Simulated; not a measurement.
# W2P2S2, CAM-B3LYP: a self-consistent calculation at fixed positions

Program: an electronic-structure code (development build), plane waves with its own PAW datasets. The cell is a known structure type with other elements put in, at an estimated volume. It was generated, and needn't be a real material.

## Input

Lengths are in Å, energies in eV and positions fractional. Keys for the starting density, mixing and convergence are left out.

```yaml
crystal:
  lattice:
    - [4.681052, 0.0, 0.0]
    - [0.0, 5.6261, 0.0]
    - [-0.011961, 0.0, 3.425654]
  atoms:
    - { symbol: W, position: [0.24824, 0.0, 0.2448] }
    - { symbol: W, position: [0.75176, 0.5, 0.7552] }
    - { symbol: P, position: [0.04766, 0.37149, 0.25547] }
    - { symbol: P, position: [0.95234, 0.87149, 0.74453] }
    - { symbol: S, position: [0.44104, 0.62236, 0.24239] }
    - { symbol: S, position: [0.55896, 0.12236, 0.75761] }
kpoints:
  mp_grid: { grid: [3, 2, 4], shift: [0, 0, 0] }
magnetization:
  spin_polarized: false
scf:
  occupations: { method: gaussian, width: 0.0686 }
hamiltonian:
  pseudopotentials: { kind: paw }
  xc: cam_b3lyp
basis:
  ecutwfc: 420
```

## Result

The hybrid ran on the mesh above. Its free energy and density were then corrected to a 4×3×5 mesh, by adding the change that a BLYP run showed between the two meshes.

- Free energy: -24154.7938 eV per cell, -4025.7990 eV per atom (its zero depends on the PAW datasets)
- Valence electrons: 50
- k-points at the start of the run: 14
- Spin: not polarised

Electrons near each atom are the smooth valence density's integral over a sphere (radii in Å: W 1.40, P 1.39, S 1.32). The spheres may overlap, only waves up to 11 Å⁻¹ are summed, and the values aren't ionic charges.

| Atom | Electrons |
|---|---|
| W 1 | 13.03 |
| W 2 | 13.03 |
| P 3 | 5.29 |
| P 4 | 5.29 |
| S 5 | 5.87 |
| S 6 | 5.87 |

Long-wave Fourier components of the smooth valence density, as its integral over the cell times exp(-iG·r), in electrons:

| h k l | d, Å | Re | Im |
|---|---|---|---|
| 1 0 0 | 4.681 | -1.25 | 0.00 |
| 1 1 0 | 3.598 | 0.59 | -14.8 |
| 1 -1 0 | 3.598 | -0.59 | -14.8 |
| 0 0 1 | 3.426 | 0.71 | 0.00 |
| 0 1 1 | 2.926 | 1.00 | -8.45 |
| 0 1 -1 | 2.926 | -1.00 | 8.45 |
| 0 2 0 | 2.813 | 13.4 | -1.55 |
| 1 0 -1 | 2.769 | 15.5 | 0.00 |
| 1 0 1 | 2.760 | -16.1 | 0.00 |
| 1 1 -1 | 2.485 | 3.90 | 0.79 |
| 1 -1 -1 | 2.485 | -3.90 | 0.79 |
| 1 1 1 | 2.478 | -3.77 | -1.49 |
| 1 -1 1 | 2.478 | 3.77 | -1.49 |
| 1 2 0 | 2.411 | -0.03 | 4.93 |

This state isn't known to be the ground state.
